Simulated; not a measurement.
# Au4Se8Na4, PBE: a self-consistent calculation at fixed positions

Program: an electronic-structure code (development build), plane waves with its own PAW datasets. The cell is strained, with displaced atoms. It was generated, and needn't be a real material.

## Input

Lengths are in Å, energies in eV and positions fractional. Keys for the starting density, mixing and convergence are left out.

```yaml
crystal:
  lattice:
    - [7.120214, 0.117236, -0.055791]
    - [0.140429, 8.65933, -0.00546]
    - [-1.850783, -0.033851, 6.739652]
  atoms:
    - { symbol: Au, position: [0.232332, 0.618864, 0.038801] }
    - { symbol: Au, position: [0.759661, 0.140141, 0.500525] }
    - { symbol: Au, position: [0.813872, 0.363305, 0.046141] }
    - { symbol: Au, position: [0.244199, 0.876058, 0.504605] }
    - { symbol: Se, position: [0.430924, 0.85151, 0.308949] }
    - { symbol: Se, position: [0.595618, 0.353713, 0.275015] }
    - { symbol: Se, position: [0.624815, 0.133868, 0.807114] }
    - { symbol: Se, position: [0.425354, 0.61449, 0.790307] }
    - { symbol: Na, position: [0.299293, 0.38115, 0.494508] }
    - { symbol: Na, position: [0.726621, 0.873129, 0.007154] }
    - { symbol: Na, position: [0.759652, 0.698208, 0.580592] }
    - { symbol: Na, position: [0.281296, 0.157821, 0.052803] }
    - { symbol: Se, position: [0.969355, 0.616154, 0.206553] }
    - { symbol: Se, position: [0.019233, 0.03346, 0.271267] }
    - { symbol: Se, position: [0.081859, 0.360686, 0.778666] }
    - { symbol: Se, position: [0.938009, 0.941261, 0.719364] }
kpoints:
  mp_grid: { grid: [3, 2, 3], shift: [0.5, 0.0, 0.5] }
magnetization:
  spin_polarized: false
scf:
  occupations: { method: fermi_dirac }
  lower_state_search: "off"
hamiltonian:
  pseudopotentials: { kind: paw }
  xc: pbe
basis:
  ecutwfc: 420
```

## Result

- Free energy: -102298.8487 eV per cell, -6393.6780 eV per atom (its zero depends on the PAW datasets)
- Energy extrapolated to zero smearing: -102298.7418 eV per cell
- Valence electrons: 240
- k-points at the start of the run: 10
- Spin: not polarised

Electrons near each atom are the smooth valence density's integral over a sphere (radii in Å: Au 1.40, Se 1.40, Na 1.40). The spheres may overlap, only waves up to 11 Å⁻¹ are summed, and the values aren't ionic charges.

| Atom | Electrons |
|---|---|
| Au 1 | 17.76 |
| Au 2 | 17.86 |
| Au 3 | 17.70 |
| Au 4 | 18.05 |
| Se 5 | 15.27 |
| Se 6 | 15.03 |
| Se 7 | 14.91 |
| Se 8 | 14.91 |
| Na 9 | 8.21 |
| Na 10 | 8.36 |
| Na 11 | 8.31 |
| Na 12 | 8.28 |
| Se 13 | 14.99 |
| Se 14 | 14.99 |
| Se 15 | 14.76 |
| Se 16 | 15.00 |

Long-wave Fourier components of the smooth valence density, as the integral over the cell of the density times exp(-iG·r), in electrons:

| h k l | d, Å | Re | Im |
|---|---|---|---|
| 0 1 0 | 8.656 | 7.37 | -1.76 |
| 1 0 0 | 6.849 | 11.9 | 4.42 |
| 0 0 1 | 6.725 | 2.51 | -7.79 |
| 1 0 -1 | 5.625 | 10.8 | 2.99 |
| 1 1 0 | 5.454 | 40.0 | 12.2 |
| 0 1 -1 | 5.313 | -40.4 | -8.57 |
| 0 1 1 | 5.308 | -30.1 | -2.29 |
| 1 -1 0 | 5.291 | -28.7 | 15.4 |
| 1 1 -1 | 4.774 | 1.95 | 10.5 |
| 1 -1 -1 | 4.660 | 26.8 | -8.17 |
| 0 2 0 | 4.328 | 1.53 | 6.21 |
| 1 0 1 | 4.254 | 2.76 | -0.43 |
| 1 1 1 | 3.847 | -34.7 | -0.99 |
| 1 -1 1 | 3.790 | -48.2 | 21.5 |

This state isn't known to be the ground state.
